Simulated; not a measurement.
# Sc2Si4, PBE: a self-consistent calculation at fixed positions

Program: an electronic-structure code (development build), plane waves with its own PAW datasets. The cell is strained, with displaced atoms. It was generated, and needn't be a real material.

## Input

Lengths are in Å, energies in eV and positions fractional. Keys for the starting density, mixing and convergence are left out.

```yaml
crystal:
  lattice:
    - [5.313071, 3.039606, -0.069042]
    - [-1.846897, 3.171023, 0.066082]
    - [-0.071565, 0.039508, 3.647493]
  atoms:
    - { symbol: Sc, position: [0.005138, 0.98268, 0.993651] }
    - { symbol: Sc, position: [0.488949, 0.494049, 0.999412] }
    - { symbol: Si, position: [0.169414, 0.510166, 0.473926] }
    - { symbol: Si, position: [0.669072, 0.010559, 0.495811] }
    - { symbol: Si, position: [0.33128, 0.01453, 0.51276] }
    - { symbol: Si, position: [0.837337, 0.495984, 0.506241] }
kpoints:
  mp_grid: { grid: [3, 5, 5], shift: [0.0, 0.0, 0.0] }
magnetization:
  spin_polarized: false
scf:
  occupations: { method: fermi_dirac }
  lower_state_search: "off"
hamiltonian:
  pseudopotentials: { kind: paw }
  xc: pbe
basis:
  ecutwfc: 420
```

## Result

- Free energy: -6814.1656 eV per cell, -1135.6943 eV per atom (its zero depends on the PAW datasets)
- Energy extrapolated to zero smearing: -6814.1072 eV per cell
- Valence electrons: 38
- k-points at the start of the run: 38
- Spin: not polarised

Electrons near each atom are the smooth valence density's integral over a sphere (radii in Å: Sc 1.40, Si 1.40). The spheres may overlap, only waves up to 11 Å⁻¹ are summed, and the values aren't ionic charges.

| Atom | Electrons |
|---|---|
| Sc 1 | 9.98 |
| Sc 2 | 9.96 |
| Si 3 | 4.53 |
| Si 4 | 4.40 |
| Si 5 | 4.49 |
| Si 6 | 4.43 |

Long-wave Fourier components of the smooth valence density, as its integral over the cell times exp(-iG·r), in electrons:

| h k l | d, Å | Re | Im |
|---|---|---|---|
| 1 0 0 | 6.120 | 0.12 | -1.04 |
| 0 1 0 | 3.668 | -0.05 | 0.31 |
| 0 0 1 | 3.645 | 7.84 | 0.20 |
| 1 0 -1 | 3.163 | 0.08 | -0.81 |
| 1 -1 0 | 3.156 | 10.6 | -0.84 |
| 1 1 0 | 3.136 | 10.8 | 1.40 |
| 1 0 1 | 3.101 | -0.13 | -0.53 |
| 2 0 0 | 3.060 | 10.5 | 0.55 |
| 0 1 1 | 2.635 | -0.04 | 0.87 |
| 0 1 -1 | 2.539 | -0.02 | 0.17 |
| 1 -1 -1 | 2.439 | 11.3 | -0.78 |
| 1 1 1 | 2.401 | 11.2 | 1.11 |
| 2 0 -1 | 2.370 | 11.0 | 0.11 |
| 2 -1 0 | 2.358 | -0.13 | -1.45 |

This state isn't known to be the ground state.
